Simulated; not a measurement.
# RbAlF4, HSE06: a self-consistent calculation at fixed positions

Program: an electronic-structure code (development build), plane waves with its own PAW datasets. The cell is strained, with displaced atoms. It was generated, and needn't be a real material.

## Input

Lengths are in Å, energies in eV and positions fractional. Keys for the starting density, mixing and convergence are left out.

```yaml
crystal:
  lattice:
    - [3.707846, -0.001422, -0.008916]
    - [-0.001422, 3.751722, -0.01446]
    - [-0.015368, -0.024924, 6.408728]
  atoms:
    - { symbol: Rb, position: [0.503086, 0.517105, 0.509056] }
    - { symbol: Al, position: [0.014884, 0.989445, 0.995798] }
    - { symbol: F, position: [0.492934, 0.993119, 0.999153] }
    - { symbol: F, position: [0.990317, 0.499788, 0.004151] }
    - { symbol: F, position: [0.003952, 0.997713, 0.282079] }
    - { symbol: F, position: [0.997949, 0.00456, 0.721721] }
kpoints:
  mp_grid: { grid: [3, 3, 2], shift: [0, 0, 0] }
magnetization:
  spin_polarized: false
scf:
  occupations: { method: methfessel_paxton, width: 0.0658 }
hamiltonian:
  pseudopotentials: { kind: paw }
  xc: hse06
basis:
  ecutwfc: 420
```

## Result

The hybrid ran on the mesh above. Its free energy and density were then corrected to a 5×5×3 mesh, by adding the change that a PBE run showed between the two meshes.

- Free energy: -7049.5659 eV per cell, -1174.9276 eV per atom (its zero depends on the PAW datasets)
- Valence electrons: 40
- k-points at the start of the run: 10
- Spin: not polarised

Electrons near each atom are the smooth valence density's integral over a sphere (radii in Å: Rb 1.40, Al 1.40, F 0.96). The spheres may overlap, only waves up to 11 Å⁻¹ are summed, and the values aren't ionic charges.

| Atom | Electrons |
|---|---|
| Rb 1 | 7.45 |
| Al 2 | 4.20 |
| F 3 | 6.84 |
| F 4 | 6.82 |
| F 5 | 6.78 |
| F 6 | 6.80 |

Long-wave Fourier components of the smooth valence density, as its integral over the cell times exp(-iG·r), in electrons:

| h k l | d, Å | Re | Im |
|---|---|---|---|
| 0 0 1 | 6.409 | 5.48 | 0.33 |
| 0 1 0 | 3.752 | 7.74 | 0.80 |
| 1 0 0 | 3.708 | 7.70 | 0.04 |
| 0 1 -1 | 3.249 | 2.64 | -0.15 |
| 0 1 1 | 3.227 | 3.03 | -0.24 |
| 1 0 -1 | 3.216 | 3.03 | 0.36 |
| 0 0 2 | 3.204 | 5.65 | -0.46 |
| 1 0 1 | 3.203 | 2.59 | -0.45 |
| 1 -1 0 | 2.638 | 3.66 | -0.06 |
| 1 1 0 | 2.636 | 3.67 | -1.36 |
| 0 1 -2 | 2.446 | -12.0 | -0.28 |
| 1 1 -1 | 2.446 | -14.5 | -0.64 |
| 1 -1 1 | 2.441 | -14.8 | -0.30 |
| 1 -1 -1 | 2.438 | -14.0 | -0.91 |

This state isn't known to be the ground state.
